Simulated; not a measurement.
# MoCdSr2Se6, PBE0: a self-consistent calculation at fixed positions

Program: an electronic-structure code (development build), plane waves with its own PAW datasets. The cell is a known structure type with other elements put in, at an estimated volume. It was generated, and needn't be a real material.

## Input

Lengths are in Å, energies in eV and positions fractional. Keys for the starting density, mixing and convergence are left out.

```yaml
crystal:
  lattice:
    - [0.0, 4.969119, 4.969119]
    - [4.969119, 0.0, 4.969119]
    - [4.969119, 4.969119, 0.0]
  atoms:
    - { symbol: Mo, position: [0.0, 0.0, 0.0] }
    - { symbol: Cd, position: [0.5, 0.5, 0.5] }
    - { symbol: Sr, position: [0.25, 0.25, 0.25] }
    - { symbol: Sr, position: [0.75, 0.75, 0.75] }
    - { symbol: Se, position: [0.75, 0.25, 0.25] }
    - { symbol: Se, position: [0.25, 0.75, 0.25] }
    - { symbol: Se, position: [0.25, 0.75, 0.75] }
    - { symbol: Se, position: [0.75, 0.25, 0.75] }
    - { symbol: Se, position: [0.25, 0.25, 0.75] }
    - { symbol: Se, position: [0.75, 0.75, 0.25] }
kpoints:
  mp_grid: { grid: [2, 2, 2], shift: [0, 0, 0] }
magnetization:
  spin_polarized: false
scf:
  occupations: { method: gaussian, width: 0.2977 }
hamiltonian:
  pseudopotentials: { kind: paw }
  xc: pbe0
basis:
  ecutwfc: 420
```

## Result

The hybrid ran on the mesh above. Its free energy and density were then corrected to a 3×3×3 mesh, by adding the change that a PBE run showed between the two meshes.

- Free energy: -53136.4778 eV per cell, -5313.6478 eV per atom (its zero depends on the PAW datasets)
- Valence electrons: 150
- k-points at the start of the run: 3
- Spin: not polarised

Electrons near each atom are the smooth valence density's integral over a sphere (radii in Å: Mo 1.40, Cd 1.40, Sr 1.40, Se 1.40). The spheres may overlap, only waves up to 11 Å⁻¹ are summed, and the values aren't ionic charges.

| Atom | Electrons |
|---|---|
| Mo 1 | 12.57 |
| Cd 2 | 19.13 |
| Sr 3 | 7.90 |
| Sr 4 | 7.90 |
| Se 5 | 15.19 |
| Se 6 | 15.19 |
| Se 7 | 15.19 |
| Se 8 | 15.19 |
| Se 9 | 15.19 |
| Se 10 | 15.19 |

Long-wave Fourier components of the smooth valence density, as its integral over the cell times exp(-iG·r), in electrons:

| h k l | d, Å | Re | Im |
|---|---|---|---|
| 0 0 1 | 5.738 | -6.06 | 0.00 |
| 0 1 0 | 5.738 | -6.06 | 0.00 |
| 1 0 0 | 5.738 | -6.06 | 0.00 |
| 1 1 1 | 5.738 | -6.06 | 0.00 |
| 0 1 1 | 4.969 | 41.3 | 0.00 |
| 1 0 1 | 4.969 | 41.3 | 0.00 |
| 1 1 0 | 4.969 | 41.3 | 0.00 |
| 0 1 -1 | 3.514 | 10.2 | 0.00 |
| 1 0 -1 | 3.514 | 10.2 | 0.00 |
| 1 1 2 | 3.514 | 10.2 | 0.00 |
| 1 2 1 | 3.514 | 10.2 | 0.00 |
| 1 -1 0 | 3.514 | 10.2 | 0.00 |
| 2 1 1 | 3.514 | 10.2 | 0.00 |
| 0 1 2 | 2.997 | -5.88 | 0.00 |

This state isn't known to be the ground state.
